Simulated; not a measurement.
# Sn4S4, HSE06: a self-consistent calculation at fixed positions

Program: an electronic-structure code (development build), plane waves with its own PAW datasets. The cell is strained, with displaced atoms. It was generated, and needn't be a real material.

## Input

Lengths are in Å, energies in eV and positions fractional. Keys for the starting density, mixing and convergence are left out.

```yaml
crystal:
  lattice:
    - [11.960595, 0.115983, 0.22066]
    - [0.039132, 4.085602, 0.013167]
    - [0.081021, 0.01433, 4.314085]
  atoms:
    - { symbol: Sn, position: [0.128484, 0.246729, 0.127558] }
    - { symbol: Sn, position: [0.38586, 0.717744, 0.611245] }
    - { symbol: Sn, position: [0.621351, 0.226337, 0.385891] }
    - { symbol: Sn, position: [0.87628, 0.731602, 0.897564] }
    - { symbol: S, position: [0.843282, 0.273124, 0.455942] }
    - { symbol: S, position: [0.6524, 0.710896, 0.988084] }
    - { symbol: S, position: [0.334895, 0.247927, 0.03751] }
    - { symbol: S, position: [0.152134, 0.738064, 0.523493] }
kpoints:
  mp_grid: { grid: [1, 3, 3], shift: [0, 0, 0] }
magnetization:
  spin_polarized: false
scf:
  occupations: { method: fermi_dirac }
hamiltonian:
  pseudopotentials: { kind: paw }
  xc: hse06
basis:
  ecutwfc: 420
```

## Result

The hybrid ran on the mesh above. Its free energy and density were then corrected to a 2×5×4 mesh, by adding the change that a PBE run showed between the two meshes.

- Free energy: -27726.6002 eV per cell, -3465.8250 eV per atom (its zero depends on the PAW datasets)
- Valence electrons: 80
- k-points at the start of the run: 5
- Spin: not polarised

Electrons near each atom are the smooth valence density's integral over a sphere (radii in Å: Sn 1.40, S 1.32). The spheres may overlap, only waves up to 11 Å⁻¹ are summed, and the values aren't ionic charges.

| Atom | Electrons |
|---|---|
| Sn 1 | 12.09 |
| Sn 2 | 11.93 |
| Sn 3 | 12.02 |
| Sn 4 | 11.95 |
| S 5 | 5.25 |
| S 6 | 5.29 |
| S 7 | 5.31 |
| S 8 | 5.26 |

Long-wave Fourier components of the smooth valence density, as its integral over the cell times exp(-iG·r), in electrons:

| h k l | d, Å | Re | Im |
|---|---|---|---|
| 1 0 0 | 11.953 | -0.67 | 0.01 |
| 2 0 0 | 5.976 | -5.69 | -0.58 |
| 0 0 1 | 4.312 | -0.18 | -2.55 |
| 1 0 1 | 4.105 | 13.1 | -0.46 |
| 0 1 0 | 4.085 | -3.21 | -0.29 |
| 1 0 -1 | 4.009 | 13.6 | 1.04 |
| 3 0 0 | 3.984 | -2.29 | 0.40 |
| 1 1 0 | 3.888 | -1.15 | 0.18 |
| 1 -1 0 | 3.843 | 0.77 | 0.50 |
| 2 0 1 | 3.560 | -23.4 | 2.16 |
| 2 0 -1 | 3.437 | 19.5 | -0.61 |
| 2 1 0 | 3.403 | -23.2 | -1.79 |
| 2 -1 0 | 3.343 | 23.7 | -5.57 |
| 4 0 0 | 2.988 | -39.0 | 1.53 |

This state isn't known to be the ground state.
